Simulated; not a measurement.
# Cl3Al, LDA: a self-consistent calculation at fixed positions

Program: an electronic-structure code (development build), plane waves with its own PAW datasets. The cell is strained, with displaced atoms. It was generated, and needn't be a real material.

## Input

Lengths are in Å, energies in eV and positions fractional. Keys for the starting density, mixing and convergence are left out.

```yaml
crystal:
  lattice:
    - [3.511884, 0.04435, -0.068226]
    - [-1.717534, 3.026872, -0.044884]
    - [-0.167079, -0.223384, 8.595969]
  atoms:
    - { symbol: Cl, position: [0.030609, 0.031861, 0.02127] }
    - { symbol: Cl, position: [0.396004, 0.733929, 0.359697] }
    - { symbol: Cl, position: [0.596492, 0.323287, 0.693566] }
    - { symbol: Al, position: [0.921776, 0.957931, 0.529581] }
kpoints:
  mp_grid: { grid: [6, 6, 2], shift: [0.0, 0.0, 0.0] }
magnetization:
  spin_polarized: false
scf:
  occupations: { method: fermi_dirac }
  lower_state_search: "off"
hamiltonian:
  pseudopotentials: { kind: paw }
  xc: lda
basis:
  ecutwfc: 420
```

## Result

- Free energy: -3647.1886 eV per cell, -911.7972 eV per atom (its zero depends on the PAW datasets)
- Energy extrapolated to zero smearing: -3647.1335 eV per cell
- Valence electrons: 24
- k-points at the start of the run: 40
- Spin: not polarised

Electrons near each atom are the smooth valence density's integral over a sphere (radii in Å: Cl 1.28, Al 1.40). The spheres may overlap, only waves up to 11 Å⁻¹ are summed, and the values aren't ionic charges.

| Atom | Electrons |
|---|---|
| Cl 1 | 5.96 |
| Cl 2 | 6.22 |
| Cl 3 | 6.17 |
| Al 4 | 2.22 |

Long-wave Fourier components of the smooth valence density, as the integral over the cell of the density times exp(-iG·r), in electrons:

| h k l | d, Å | Re | Im |
|---|---|---|---|
| 0 0 1 | 8.583 | -1.99 | 0.59 |
| 0 0 2 | 4.291 | 1.48 | -0.16 |
| 1 0 0 | 3.072 | -1.91 | -0.58 |
| 0 1 0 | 3.045 | 2.03 | -0.24 |
| 1 -1 0 | 3.010 | 1.61 | -0.33 |
| 1 0 -1 | 2.948 | 9.16 | 0.68 |
| 0 1 -1 | 2.917 | -1.59 | -0.32 |
| 0 0 3 | 2.861 | 8.17 | -4.12 |
| 1 -1 -1 | 2.847 | -0.93 | -1.16 |
| 1 0 1 | 2.840 | 2.20 | -1.00 |
| 1 -1 1 | 2.834 | 9.04 | -0.21 |
| 0 1 1 | 2.825 | 8.35 | -3.16 |
| 1 0 -2 | 2.571 | 2.05 | 0.11 |
| 0 1 -2 | 2.546 | 7.82 | 1.07 |

This state isn't known to be the ground state.
